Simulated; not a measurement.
# Al4Sn3, r2SCAN: a self-consistent calculation at fixed positions

Program: an electronic-structure code (development build), plane waves with its own PAW datasets. The cell is a known structure type with other elements put in, at an estimated volume. It was generated, and needn't be a real material.

## Input

Lengths are in Å, energies in eV and positions fractional. Keys for the starting density, mixing and convergence are left out.

```yaml
crystal:
  lattice:
    - [3.965332, 0.0, 0.0]
    - [-1.982666, 3.43408, 0.0]
    - [-1.982666, 1.144693, 9.918297]
  atoms:
    - { symbol: Al, position: [0.128, 0.872, 0.384] }
    - { symbol: Al, position: [0.872, 0.128, 0.616] }
    - { symbol: Sn, position: [0.217, 0.783, 0.651] }
    - { symbol: Sn, position: [0.783, 0.217, 0.349] }
    - { symbol: Al, position: [0.293, 0.707, 0.879] }
    - { symbol: Al, position: [0.707, 0.293, 0.121] }
    - { symbol: Sn, position: [0.0, 0.0, 0.0] }
kpoints:
  mp_grid: { grid: [5, 5, 2], shift: [0.0, 0.0, 0.5] }
magnetization:
  spin_polarized: false
scf:
  occupations: { method: cold, width: 0.1456 }
  lower_state_search: "off"
hamiltonian:
  pseudopotentials: { kind: paw }
  xc: r2scan
basis:
  ecutwfc: 500
```

## Result

- Free energy: -20269.5100 eV per cell, -2895.6443 eV per atom (its zero depends on the PAW datasets)
- Energy extrapolated to zero smearing: -20269.5114 eV per cell
- Valence electrons: 54
- k-points at the start of the run: 15
- Spin: not polarised

Electrons near each atom are the smooth valence density's integral over a sphere (radii in Å: Al 1.40, Sn 1.40). The spheres may overlap, only waves up to 11 Å⁻¹ are summed, and the values aren't ionic charges.

| Atom | Electrons |
|---|---|
| Al 1 | 2.75 |
| Al 2 | 2.75 |
| Sn 3 | 13.17 |
| Sn 4 | 13.17 |
| Al 5 | 2.43 |
| Al 6 | 2.43 |
| Sn 7 | 12.79 |

Long-wave Fourier components of the smooth valence density, as its integral over the cell times exp(-iG·r), in electrons:

| h k l | d, Å | Re | Im |
|---|---|---|---|
| 0 0 1 | 9.918 | -2.31 | 0.00 |
| 0 0 2 | 4.959 | 4.49 | 0.00 |
| 0 1 0 | 3.411 | 13.6 | 0.00 |
| 1 0 0 | 3.411 | 13.6 | 0.00 |
| 1 -1 -1 | 3.411 | 13.6 | 0.00 |
| 1 -1 0 | 3.346 | -8.87 | 0.00 |
| 0 1 1 | 3.346 | -8.86 | 0.00 |
| 1 0 -1 | 3.346 | -8.86 | 0.00 |
| 0 0 3 | 3.306 | 26.1 | 0.00 |
| 0 1 -1 | 3.118 | 19.4 | 0.00 |
| 1 0 1 | 3.118 | 19.4 | 0.00 |
| 1 -1 -2 | 3.118 | 19.4 | 0.00 |
| 0 1 2 | 2.974 | 20.7 | 0.00 |
| 1 0 -2 | 2.974 | 20.7 | 0.00 |

This state isn't known to be the ground state.
